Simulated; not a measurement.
# Sc2Cd6, PBEsol: a self-consistent calculation at fixed positions

Program: an electronic-structure code (development build), plane waves with its own PAW datasets. The cell matches entry 1525206 of the Crystallography Open Database, at 1.042 times its volume per atom.

## Input

Lengths are in Å, energies in eV and positions fractional. Keys for the starting density, mixing and convergence are left out.

```yaml
crystal:
  lattice:
    - [3.20915, 5.55841, 0.0]
    - [-3.20915, 5.55841, 0.0]
    - [0.0, 0.0, 4.920697]
  atoms:
    - { symbol: Sc, position: [0.3333, 0.3334, 0.25] }
    - { symbol: Sc, position: [0.6666, 0.6667, 0.75] }
    - { symbol: Cd, position: [0.833, 0.833, 0.25] }
    - { symbol: Cd, position: [0.167, 0.666, 0.75] }
    - { symbol: Cd, position: [0.334, 0.833, 0.25] }
    - { symbol: Cd, position: [0.167, 0.167, 0.75] }
    - { symbol: Cd, position: [0.833, 0.334, 0.25] }
    - { symbol: Cd, position: [0.666, 0.167, 0.75] }
kpoints:
  mp_grid: { grid: [3, 3, 4], shift: [0.0, 0.0, 0.0] }
magnetization:
  spin_polarized: false
scf:
  occupations: { method: fermi_dirac }
  lower_state_search: "off"
hamiltonian:
  pseudopotentials: { kind: paw }
  xc: pbesol
basis:
  ecutwfc: 420
```

## Result

- Free energy: -53329.1096 eV per cell, -6666.1387 eV per atom (its zero depends on the PAW datasets)
- Energy extrapolated to zero smearing: -53329.0316 eV per cell
- Valence electrons: 142
- k-points at the start of the run: 12
- Spin: not polarised

Electrons near each atom are the smooth valence density's integral over a sphere (radii in Å: Sc 1.40, Cd 1.40). The spheres may overlap, only waves up to 11 Å⁻¹ are summed, and the values aren't ionic charges.

| Atom | Electrons |
|---|---|
| Sc 1 | 9.40 |
| Sc 2 | 9.40 |
| Cd 3 | 18.78 |
| Cd 4 | 18.78 |
| Cd 5 | 18.78 |
| Cd 6 | 18.78 |
| Cd 7 | 18.78 |
| Cd 8 | 18.78 |

Long-wave Fourier components of the smooth valence density, as its integral over the cell times exp(-iG·r), in electrons:

| h k l | d, Å | Re | Im |
|---|---|---|---|
| 0 1 0 | 5.558 | 8.26 | 0.00 |
| 1 0 0 | 5.558 | 8.26 | 0.00 |
| 1 1 0 | 5.558 | 8.26 | 0.00 |
| 1 0 1 | 3.684 | 13.7 | 0.00 |
| 1 0 -1 | 3.684 | -13.7 | 0.00 |
| 0 1 1 | 3.684 | 13.7 | 0.00 |
| 0 1 -1 | 3.684 | -13.7 | 0.00 |
| 1 1 1 | 3.684 | -13.7 | 0.00 |
| 1 1 -1 | 3.684 | 13.7 | 0.00 |
| 1 -1 0 | 3.209 | -15.0 | 0.01 |
| 2 1 0 | 3.209 | -15.0 | 0.00 |
| 1 2 0 | 3.209 | -15.0 | 0.00 |
| 0 2 0 | 2.779 | -43.9 | 0.00 |
| 2 0 0 | 2.779 | -43.9 | 0.00 |

This state isn't known to be the ground state.
